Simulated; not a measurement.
# Sc2Si4, PBE: a self-consistent calculation at fixed positions

Program: an electronic-structure code (development build), plane waves with its own PAW datasets. The cell is a known structure type with other elements put in, then strained and with its atoms displaced. It was generated, and needn't be a real material.

## Input

Lengths are in Å, energies in eV and positions fractional. Keys for the starting density, mixing and convergence are left out.

```yaml
crystal:
  lattice:
    - [0.057185, 3.773038, -0.002809]
    - [3.758662, 0.057185, -0.078621]
    - [2.044017, 1.919974, -6.717444]
  atoms:
    - { symbol: Sc, position: [0.970023, 0.014494, 0.989385] }
    - { symbol: Sc, position: [0.736332, 0.272139, 0.500907] }
    - { symbol: Si, position: [0.422055, 0.443939, 0.157499] }
    - { symbol: Si, position: [0.194425, 0.652072, 0.646419] }
    - { symbol: Si, position: [0.346576, 0.824394, 0.323315] }
    - { symbol: Si, position: [0.535023, 0.600621, 0.851066] }
kpoints:
  mp_grid: { grid: [5, 5, 3], shift: [0.0, 0.5, 0.5] }
magnetization:
  spin_polarized: false
scf:
  occupations: { method: fermi_dirac }
  lower_state_search: "off"
hamiltonian:
  pseudopotentials: { kind: paw }
  xc: pbe
basis:
  ecutwfc: 420
```

## Result

- Free energy: -6815.7999 eV per cell, -1135.9666 eV per atom (its zero depends on the PAW datasets)
- Energy extrapolated to zero smearing: -6815.7479 eV per cell
- Valence electrons: 38
- k-points at the start of the run: 38
- Spin: not polarised

Electrons near each atom are the smooth valence density's integral over a sphere (radii in Å: Sc 1.40, Si 1.40). The spheres may overlap, only waves up to 11 Å⁻¹ are summed, and the values aren't ionic charges.

| Atom | Electrons |
|---|---|
| Sc 1 | 9.71 |
| Sc 2 | 9.68 |
| Si 3 | 4.16 |
| Si 4 | 3.91 |
| Si 5 | 4.07 |
| Si 6 | 4.00 |

Long-wave Fourier components of the smooth valence density, as its integral over the cell times exp(-iG·r), in electrons:

| h k l | d, Å | Re | Im |
|---|---|---|---|
| 0 0 1 | 6.672 | 0.27 | 0.29 |
| 0 1 1 | 3.654 | 5.97 | 4.62 |
| 1 0 1 | 3.630 | 5.01 | -2.81 |
| 1 0 0 | 3.629 | 2.94 | 5.22 |
| 0 1 0 | 3.576 | 3.06 | -4.57 |
| 0 0 2 | 3.336 | 11.6 | 0.65 |
| 0 1 2 | 2.929 | 4.90 | -5.65 |
| 1 0 2 | 2.877 | 5.33 | 8.02 |
| 1 0 -1 | 2.876 | 6.12 | -5.24 |
| 0 1 -1 | 2.813 | 6.42 | 4.94 |
| 1 1 1 | 2.702 | -0.08 | 1.18 |
| 1 -1 0 | 2.622 | -0.07 | 1.02 |
| 1 1 2 | 2.531 | 11.8 | 0.94 |
| 1 1 0 | 2.479 | 11.9 | 0.20 |

This state isn't known to be the ground state.
